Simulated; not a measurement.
# Ni2Ga4Nd2, r2SCAN +U: a self-consistent calculation at fixed positions

Program: an electronic-structure code (development build), plane waves with its own PAW datasets. The cell matches entry 1523732 of the Crystallography Open Database, at 0.987 times its volume per atom.

## Input

Lengths are in Å, energies in eV and positions fractional. Keys for the starting density, mixing and convergence are left out.

```yaml
crystal:
  lattice:
    - [2.08676402, 8.74330232, 0.0]
    - [2.08676402, -8.74330232, 0.0]
    - [0.0, 0.0, -4.11478803]
  atoms:
    - { symbol: Ni, position: [0.416, 0.584, 0.5], spin: 2.0 }
    - { symbol: Ni, position: [0.584, 0.416, 0.5], spin: 2.0 }
    - { symbol: Ga, position: [0.0, 0.0, 0.5] }
    - { symbol: Nd, position: [0.136, 0.864, 0.0], spin: 3.0 }
    - { symbol: Nd, position: [0.864, 0.136, 0.0], spin: 3.0 }
    - { symbol: Ga, position: [0.288, 0.712, 0.5] }
    - { symbol: Ga, position: [0.712, 0.288, 0.5] }
    - { symbol: Ga, position: [0.5, 0.5, 0.0] }
kpoints:
  mp_grid: { grid: [5, 5, 5], shift: [0.5, 0.5, 0.5] }
magnetization:
  spin_polarized: true
scf:
  occupations: { method: gaussian, width: 0.2071 }
hamiltonian:
  pseudopotentials: { kind: paw }
  xc: r2scan
  hubbard:
    projectors: all-electron-ortho-atomic
    sites:
      - { species: Nd, l: f, u_eff: 7.46 }
      - { species: Ni, l: d, u_eff: 1.41 }
basis:
  ecutwfc: 500
```

## Result

- Free energy: -41544.8579 eV per cell, -5193.1072 eV per atom (its zero depends on the PAW datasets)
- Energy extrapolated to zero smearing: -41544.8108 eV per cell
- Valence electrons: 116
- k-points at the start of the run: 63 (the crystal's symmetry wasn't imposed)
- Spin: collinear
- Total spin moment of the cell: about 6.5 μB

Electrons near each atom are the smooth valence density's integral over a sphere (radii in Å: Ni 1.38, Ga 1.40, Nd 1.40). The spheres may overlap, only waves up to 11 Å⁻¹ are summed, and the values aren't ionic charges. The spin moments are the program's own, from other spheres that don't overlap.

| Atom | Electrons | Spin moment, μB |
|---|---|---|
| Ni 1 | 17.92 | 0.01 |
| Ni 2 | 17.92 | 0.01 |
| Ga 3 | 12.26 | -0.01 |
| Nd 4 | 11.50 | 3.07 |
| Nd 5 | 11.50 | 3.07 |
| Ga 6 | 12.37 | 0.00 |
| Ga 7 | 12.37 | 0.00 |
| Ga 8 | 12.28 | 0.00 |

Long-wave Fourier components of the smooth valence density, as its integral over the cell times exp(-iG·r), in electrons:

| h k l | d, Å | Re | Im |
|---|---|---|---|
| 1 -1 0 | 8.743 | 16.4 | 0.00 |
| 2 -2 0 | 4.372 | -0.32 | 0.00 |
| 0 0 1 | 4.115 | -34.2 | 0.00 |
| 0 1 0 | 4.059 | -20.0 | 0.00 |
| 1 0 0 | 4.059 | -20.0 | 0.00 |
| 1 -1 1 | 3.723 | 1.04 | 0.00 |
| 1 -1 -1 | 3.723 | 1.04 | 0.00 |
| 1 -2 0 | 3.393 | 0.74 | 0.00 |
| 2 -1 0 | 3.393 | 0.74 | 0.00 |
| 2 -2 1 | 2.996 | -8.77 | 0.00 |
| 2 -2 -1 | 2.996 | -8.77 | 0.00 |
| 3 -3 0 | 2.914 | -6.67 | 0.00 |
| 0 1 1 | 2.890 | 17.6 | 0.00 |
| 0 1 -1 | 2.890 | 17.6 | 0.00 |

This state isn't known to be the ground state. An open f shell has many self-consistent states, and a run often ends in a higher one.
